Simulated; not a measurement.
# O4Na4Cu4, PBE +U: a self-consistent calculation at fixed positions

Program: an electronic-structure code (development build), plane waves with its own PAW datasets. The cell is strained, with displaced atoms. It was generated, and needn't be a real material.

## Input

Lengths are in Å, energies in eV and positions fractional. Keys for the starting density, mixing and convergence are left out.

```yaml
crystal:
  lattice:
    - [-0.104248, -0.071794, 4.734655]
    - [4.547565, -4.639843, 2.336511]
    - [4.51318, 4.50121, -2.534485]
  atoms:
    - { symbol: O, position: [0.966777, 0.287635, 0.298229] }
    - { symbol: O, position: [0.300497, 0.703792, 0.294853] }
    - { symbol: O, position: [0.986795, 0.707691, 0.723396] }
    - { symbol: O, position: [0.672541, 0.299751, 0.721818] }
    - { symbol: Na, position: [0.212876, 0.327077, 0.675591] }
    - { symbol: Na, position: [0.491992, 0.313205, 0.335846] }
    - { symbol: Na, position: [0.809242, 0.670639, 0.319792] }
    - { symbol: Na, position: [0.495402, 0.677424, 0.66617] }
    - { symbol: Cu, position: [0.176863, 0.96182, 0.310757] }
    - { symbol: Cu, position: [0.157657, 0.713161, 0.009178] }
    - { symbol: Cu, position: [0.827427, 0.031979, 0.721778] }
    - { symbol: Cu, position: [0.865505, 0.280034, 0.991591] }
kpoints:
  mp_grid: { grid: [4, 3, 3], shift: [0.0, 0.0, 0.0] }
magnetization:
  spin_polarized: false
scf:
  occupations: { method: tetrahedron }
hamiltonian:
  pseudopotentials: { kind: paw }
  xc: pbe
  hubbard:
    projectors: all-electron-ortho-atomic
    sites: [{ species: Cu, l: d, u_eff: 4.83 }]
basis:
  ecutwfc: 420
```

## Result

- Free energy: -34713.6942 eV per cell, -2892.8079 eV per atom (its zero depends on the PAW datasets)
- Valence electrons: 136
- k-points at the start of the run: 19
- Spin: not polarised

Electrons near each atom are the smooth valence density's integral over a sphere (radii in Å: O 0.95, Na 1.40, Cu 1.40). The spheres may overlap, only waves up to 11 Å⁻¹ are summed, and the values aren't ionic charges.

| Atom | Electrons |
|---|---|
| O 1 | 5.57 |
| O 2 | 5.78 |
| O 3 | 5.61 |
| O 4 | 5.80 |
| Na 5 | 8.51 |
| Na 6 | 8.33 |
| Na 7 | 8.34 |
| Na 8 | 8.36 |
| Cu 9 | 19.18 |
| Cu 10 | 19.30 |
| Cu 11 | 19.02 |
| Cu 12 | 19.28 |

Eigenvalues of the Hubbard occupation matrices (for one spin):

- Cu 9 3d: 0.88 1.00 1.00 1.00 1.00
- Cu 10 3d: 0.87 0.99 1.00 1.00 1.00
- Cu 11 3d: 0.89 1.00 1.00 1.00 1.00
- Cu 12 3d: 0.88 0.99 1.00 1.00 1.00

Long-wave Fourier components of the smooth valence density, as the integral over the cell of the density times exp(-iG·r), in electrons:

| h k l | d, Å | Re | Im |
|---|---|---|---|
| 0 1 0 | 6.508 | 6.43 | 0.24 |
| 0 0 1 | 6.305 | 4.90 | 1.18 |
| 0 1 -1 | 4.531 | -16.9 | -1.03 |
| 0 1 1 | 4.525 | 0.52 | 0.03 |
| 1 0 -1 | 4.271 | 45.6 | 2.99 |
| 1 1 -1 | 4.248 | 41.5 | 1.48 |
| 1 0 0 | 4.140 | 30.6 | -1.34 |
| 1 1 0 | 4.117 | 42.0 | 0.79 |
| 0 2 0 | 3.254 | -33.0 | -0.82 |
| 0 0 2 | 3.153 | -26.5 | 6.82 |
| 1 -1 -1 | 3.139 | -0.18 | 1.67 |
| 1 0 -2 | 3.137 | 1.38 | -9.01 |
| 1 1 -2 | 3.129 | -7.55 | -8.87 |
| 1 2 -1 | 3.112 | -16.2 | 0.71 |

This state isn't known to be the ground state.
